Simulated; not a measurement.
# CeS, r2SCAN: a self-consistent calculation at fixed positions

Program: an electronic-structure code (development build), plane waves with its own PAW datasets. The cell matches entry 1525425 of the Crystallography Open Database, at 1.025 times its volume per atom.

## Input

Lengths are in Å, energies in eV and positions fractional. Keys for the starting density, mixing and convergence are left out.

```yaml
crystal:
  lattice:
    - [0.0, 2.906657, 2.906657]
    - [2.906657, 0.0, 2.906657]
    - [2.906657, 2.906657, 0.0]
  atoms:
    - { symbol: Ce, position: [0.0, 0.0, 0.0] }
    - { symbol: S, position: [0.5, 0.5, 0.5] }
kpoints:
  mp_grid: { grid: [5, 5, 5], shift: [0.0, 0.0, 0.0] }
magnetization:
  spin_polarized: false
scf:
  occupations: { method: fermi_dirac }
  lower_state_search: standard
hamiltonian:
  pseudopotentials: { kind: paw }
  xc: r2scan
basis:
  ecutwfc: 500
```

## Result

- Free energy: -7500.0406 eV per cell, -3750.0203 eV per atom (its zero depends on the PAW datasets)
- Energy extrapolated to zero smearing: -7499.9500 eV per cell
- Valence electrons: 18
- k-points at the start of the run: 10
- Spin: not polarised

Electrons near each atom are the smooth valence density's integral over a sphere (radii in Å: Ce 1.40, S 1.32). The spheres may overlap, only waves up to 11 Å⁻¹ are summed, and the values aren't ionic charges.

| Atom | Electrons |
|---|---|
| Ce 1 | 9.31 |
| S 2 | 5.47 |

Long-wave Fourier components of the smooth valence density, as its integral over the cell times exp(-iG·r), in electrons:

| h k l | d, Å | Re | Im |
|---|---|---|---|
| 0 0 1 | 3.356 | 2.25 | 0.00 |
| 0 1 0 | 3.356 | 2.25 | 0.00 |
| 1 0 0 | 3.356 | 2.25 | 0.00 |
| 1 1 1 | 3.356 | 2.25 | 0.00 |
| 0 1 1 | 2.907 | 6.80 | 0.00 |
| 1 0 1 | 2.907 | 6.80 | 0.00 |
| 1 1 0 | 2.907 | 6.80 | 0.00 |
| 0 1 -1 | 2.055 | 2.62 | 0.00 |
| 1 0 -1 | 2.055 | 2.62 | 0.00 |
| 1 1 2 | 2.055 | 2.62 | 0.00 |
| 1 2 1 | 2.055 | 2.62 | 0.00 |
| 1 -1 0 | 2.055 | 2.62 | 0.00 |
| 2 1 1 | 2.055 | 2.62 | 0.00 |
| 0 1 2 | 1.753 | 0.39 | 0.00 |

This state isn't known to be the ground state.
